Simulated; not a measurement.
# Al2Se6Tb4, r2SCAN: a self-consistent calculation at fixed positions

Program: an electronic-structure code (development build), plane waves with its own PAW datasets. The cell is a known structure type with other elements put in, at an estimated volume. It was generated, and needn't be a real material.

## Input

Lengths are in Å, energies in eV and positions fractional. Keys for the starting density, mixing and convergence are left out.

```yaml
crystal:
  lattice:
    - [0.0, 7.533845, 0.0]
    - [6.538864, -3.766923, 0.0]
    - [4.174158, 0.0, -6.957974]
  atoms:
    - { symbol: Al, position: [0.15932, 0.4856, 0.8429] }
    - { symbol: Al, position: [0.32628, 0.4856, 0.3429] }
    - { symbol: Se, position: [0.18079, 0.20634, 0.7315] }
    - { symbol: Se, position: [0.02555, 0.20634, 0.2315] }
    - { symbol: Se, position: [0.53428, 0.86988, 0.7212] }
    - { symbol: Se, position: [0.3356, 0.86988, 0.2212] }
    - { symbol: Se, position: [0.85252, 0.53364, 0.7492] }
    - { symbol: Se, position: [0.68112, 0.53364, 0.2492] }
    - { symbol: Tb, position: [0.496, 0.122, 0.84] }
    - { symbol: Tb, position: [0.626, 0.122, 0.34] }
    - { symbol: Tb, position: [0.783, 0.744, 0.897] }
    - { symbol: Tb, position: [0.961, 0.744, 0.397] }
kpoints:
  mp_grid: { grid: [3, 3, 3], shift: [0.0, 0.5, 0.5] }
magnetization:
  spin_polarized: false
scf:
  occupations: { method: fermi_dirac }
hamiltonian:
  pseudopotentials: { kind: paw }
  xc: r2scan
total_charge: -1
basis:
  ecutwfc: 500
```

## Result

- Free energy: -73757.6345 eV per cell, -6146.4695 eV per atom (its zero depends on the PAW datasets)
- Energy extrapolated to zero smearing: -73757.2366 eV per cell
- Valence electrons: 179
- k-points at the start of the run: 10
- Spin: not polarised

Electrons near each atom are the smooth valence density's integral over a sphere (radii in Å: Al 1.40, Se 1.40, Tb 1.40). The spheres may overlap, only waves up to 11 Å⁻¹ are summed, and the values aren't ionic charges.

| Atom | Electrons |
|---|---|
| Al 1 | 1.93 |
| Al 2 | 1.93 |
| Se 3 | 15.14 |
| Se 4 | 15.14 |
| Se 5 | 15.40 |
| Se 6 | 15.40 |
| Se 7 | 15.50 |
| Se 8 | 15.50 |
| Tb 9 | 17.05 |
| Tb 10 | 17.05 |
| Tb 11 | 17.14 |
| Tb 12 | 17.14 |

Long-wave Fourier components of the smooth valence density, as its integral over the cell times exp(-iG·r), in electrons:

| h k l | d, Å | Re | Im |
|---|---|---|---|
| 1 -1 0 | 6.254 | -7.00 | -27.9 |
| 1 0 0 | 6.254 | -7.00 | 27.9 |
| 0 1 0 | 5.607 | 17.5 | 8.72 |
| 1 0 1 | 5.502 | -9.34 | -8.27 |
| 1 -1 -1 | 5.502 | 9.34 | -8.27 |
| 1 0 -1 | 4.103 | -8.18 | 10.4 |
| 1 -1 1 | 4.103 | 8.18 | 10.4 |
| 0 1 2 | 4.026 | -14.2 | 24.8 |
| 1 1 1 | 3.772 | -12.5 | -63.7 |
| 1 -2 -1 | 3.772 | 12.5 | -63.7 |
| 2 -1 0 | 3.767 | 65.0 | 0.00 |
| 1 0 2 | 3.496 | -15.7 | -2.58 |
| 1 -1 -2 | 3.496 | -15.7 | 2.58 |
| 0 0 2 | 3.479 | -74.4 | 35.2 |

This state isn't known to be the ground state.
